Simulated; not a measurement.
# Yb2S4Cs2, r2SCAN +U: a self-consistent calculation at fixed positions

Program: an electronic-structure code (development build), plane waves with its own PAW datasets. The cell is a known structure type with other elements put in, at an estimated volume. It was generated, and needn't be a real material.

## Input

Lengths are in Å, energies in eV and positions fractional. Keys for the starting density, mixing and convergence are left out.

```yaml
crystal:
  lattice:
    - [4.054656, 7.022868, 0.0]
    - [-2.027328, 3.511434, 0.0]
    - [-2.027328, 1.170475, 7.498066]
  atoms:
    - { symbol: Yb, position: [0.25, 0.0, 0.5], spin: 1.0 }
    - { symbol: Yb, position: [0.75, 0.0, 0.5], spin: -1.0 }
    - { symbol: S, position: [0.11595, 0.5362, 0.6957], spin: 0.0 }
    - { symbol: S, position: [0.61595, 0.5362, 0.6957], spin: 0.0 }
    - { symbol: S, position: [0.38405, 0.4638, 0.3043], spin: 0.0 }
    - { symbol: S, position: [0.88405, 0.4638, 0.3043], spin: 0.0 }
    - { symbol: Cs, position: [0.0, 0.0, 0.0], spin: 0.0 }
    - { symbol: Cs, position: [0.5, 0.0, 0.0], spin: 0.0 }
kpoints:
  mp_grid: { grid: [3, 5, 3], shift: [0.0, 0.0, 0.0] }
magnetization:
  spin_polarized: true
  magnetic_field: -11.18
scf:
  occupations: { method: fermi_dirac }
hamiltonian:
  pseudopotentials: { kind: paw }
  xc: r2scan
  hubbard:
    projectors: all-electron-ortho-atomic
    sites: [{ species: Yb, l: f, u_eff: 3.06 }]
basis:
  ecutwfc: 500
```

## Result

- Free energy: -42620.9161 eV per cell, -5327.6145 eV per atom (its zero depends on the PAW datasets)
- Energy extrapolated to zero smearing: -42620.8985 eV per cell
- Valence electrons: 90
- k-points at the start of the run: 23
- Spin: collinear
- Total spin moment of the cell: about 0.0 μB

Electrons near each atom are the smooth valence density's integral over a sphere (radii in Å: Yb 1.40, S 1.32, Cs 1.40). The spheres may overlap, only waves up to 11 Å⁻¹ are summed, and the values aren't ionic charges. The spin moments are the program's own, from other spheres that don't overlap.

| Atom | Electrons | Spin moment, μB |
|---|---|---|
| Yb 1 | 21.81 | 0.88 |
| Yb 2 | 21.81 | -0.88 |
| S 3 | 5.42 | 0.01 |
| S 4 | 5.42 | -0.01 |
| S 5 | 5.42 | 0.01 |
| S 6 | 5.42 | -0.01 |
| Cs 7 | 6.75 | 0.00 |
| Cs 8 | 6.75 | 0.00 |

Long-wave Fourier components of the smooth valence density, as the integral over the cell of the density times exp(-iG·r), in electrons:

| h k l | d, Å | Re | Im |
|---|---|---|---|
| 0 0 1 | 7.498 | -36.8 | 0.00 |
| 0 0 2 | 3.749 | 33.5 | 0.00 |
| 2 0 0 | 3.469 | -25.7 | 0.00 |
| 0 1 1 | 3.469 | -25.7 | 0.00 |
| 2 1 0 | 3.469 | -25.7 | 0.00 |
| 2 0 -1 | 3.352 | 29.3 | 0.00 |
| 2 1 1 | 3.352 | 29.3 | 0.00 |
| 0 1 0 | 3.352 | 29.3 | 0.00 |
| 0 1 2 | 2.978 | 47.9 | 0.00 |
| 2 1 -1 | 2.978 | 47.9 | 0.00 |
| 2 0 1 | 2.978 | 47.9 | 0.00 |
| 2 0 -2 | 2.768 | -21.0 | 0.00 |
| 0 1 -1 | 2.768 | -21.0 | 0.00 |
| 2 1 2 | 2.768 | -21.0 | 0.00 |

This state isn't known to be the ground state.
